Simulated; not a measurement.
# K6Mo2O6N2, PBE: a self-consistent calculation at fixed positions

Program: an electronic-structure code (development build), plane waves with its own PAW datasets. The cell is a known structure type with other elements put in, then strained and with its atoms displaced. It was generated, and needn't be a real material.

## Input

Lengths are in Å, energies in eV and positions fractional. Keys for the starting density, mixing and convergence are left out.

```yaml
crystal:
  lattice:
    - [8.028471, -0.018695, 0.025156]
    - [-0.016124, 6.906564, -0.005191]
    - [0.019575, -0.004684, 6.246749]
  atoms:
    - { symbol: K, position: [0.23012, 0.319643, 0.983544] }
    - { symbol: K, position: [0.256569, 0.675611, 0.497855] }
    - { symbol: K, position: [0.762709, 0.331358, 0.981172] }
    - { symbol: K, position: [0.769193, 0.65313, 0.461366] }
    - { symbol: Mo, position: [0.009534, 0.825583, 0.984781] }
    - { symbol: Mo, position: [0.501231, 0.198157, 0.474154] }
    - { symbol: O, position: [0.210396, 0.693559, 0.903772] }
    - { symbol: O, position: [0.294076, 0.307247, 0.396483] }
    - { symbol: O, position: [0.794353, 0.687942, 0.897962] }
    - { symbol: O, position: [0.70377, 0.314842, 0.396564] }
    - { symbol: K, position: [0.48923, 0.837014, 0.983688] }
    - { symbol: K, position: [0.9854, 0.156489, 0.491639] }
    - { symbol: "N", position: [0.508441, 0.205801, 0.817808] }
    - { symbol: "N", position: [0.990078, 0.815044, 0.317837] }
    - { symbol: O, position: [0.998447, 0.092393, 0.892557] }
    - { symbol: O, position: [0.493059, 0.87291, 0.42199] }
kpoints:
  mp_grid: { grid: [3, 3, 3], shift: [0.5, 0.5, 0.0] }
magnetization:
  spin_polarized: false
scf:
  occupations: { method: fermi_dirac }
  lower_state_search: "off"
hamiltonian:
  pseudopotentials: { kind: paw }
  xc: pbe
basis:
  ecutwfc: 420
```

## Result

- Free energy: -23315.2577 eV per cell, -1457.2036 eV per atom (its zero depends on the PAW datasets)
- Energy extrapolated to zero smearing: -23315.2574 eV per cell
- Valence electrons: 128
- k-points at the start of the run: 14
- Spin: not polarised

Electrons near each atom are the smooth valence density's integral over a sphere (radii in Å: K 1.40, Mo 1.40, O 0.95, N 1.02). The spheres may overlap, only waves up to 11 Å⁻¹ are summed, and the values aren't ionic charges.

| Atom | Electrons |
|---|---|
| K 1 | 7.92 |
| K 2 | 7.95 |
| K 3 | 7.95 |
| K 4 | 8.00 |
| Mo 5 | 12.82 |
| Mo 6 | 12.78 |
| O 7 | 5.62 |
| O 8 | 5.62 |
| O 9 | 5.54 |
| O 10 | 5.65 |
| K 11 | 7.88 |
| K 12 | 7.90 |
| N 13 | 4.54 |
| N 14 | 4.61 |
| O 15 | 5.62 |
| O 16 | 5.48 |

Long-wave Fourier components of the smooth valence density, as its integral over the cell times exp(-iG·r), in electrons:

| h k l | d, Å | Re | Im |
|---|---|---|---|
| 1 0 0 | 8.028 | 1.93 | -0.13 |
| 0 1 0 | 6.907 | 6.41 | -0.04 |
| 0 0 1 | 6.247 | -0.25 | 0.01 |
| 1 -1 0 | 5.248 | 0.05 | -16.3 |
| 1 1 0 | 5.224 | 4.24 | 12.7 |
| 1 0 1 | 4.945 | 19.9 | 1.47 |
| 1 0 -1 | 4.915 | 17.3 | -4.27 |
| 0 1 -1 | 4.636 | 2.97 | 12.8 |
| 0 1 1 | 4.629 | 0.63 | 14.8 |
| 1 -1 1 | 4.028 | 2.44 | 0.19 |
| 2 0 0 | 4.014 | 7.43 | 2.96 |
| 1 1 1 | 4.013 | 4.47 | 1.22 |
| 1 -1 -1 | 4.008 | 6.25 | 1.24 |
| 1 1 -1 | 4.001 | 3.48 | -4.05 |

This state isn't known to be the ground state.
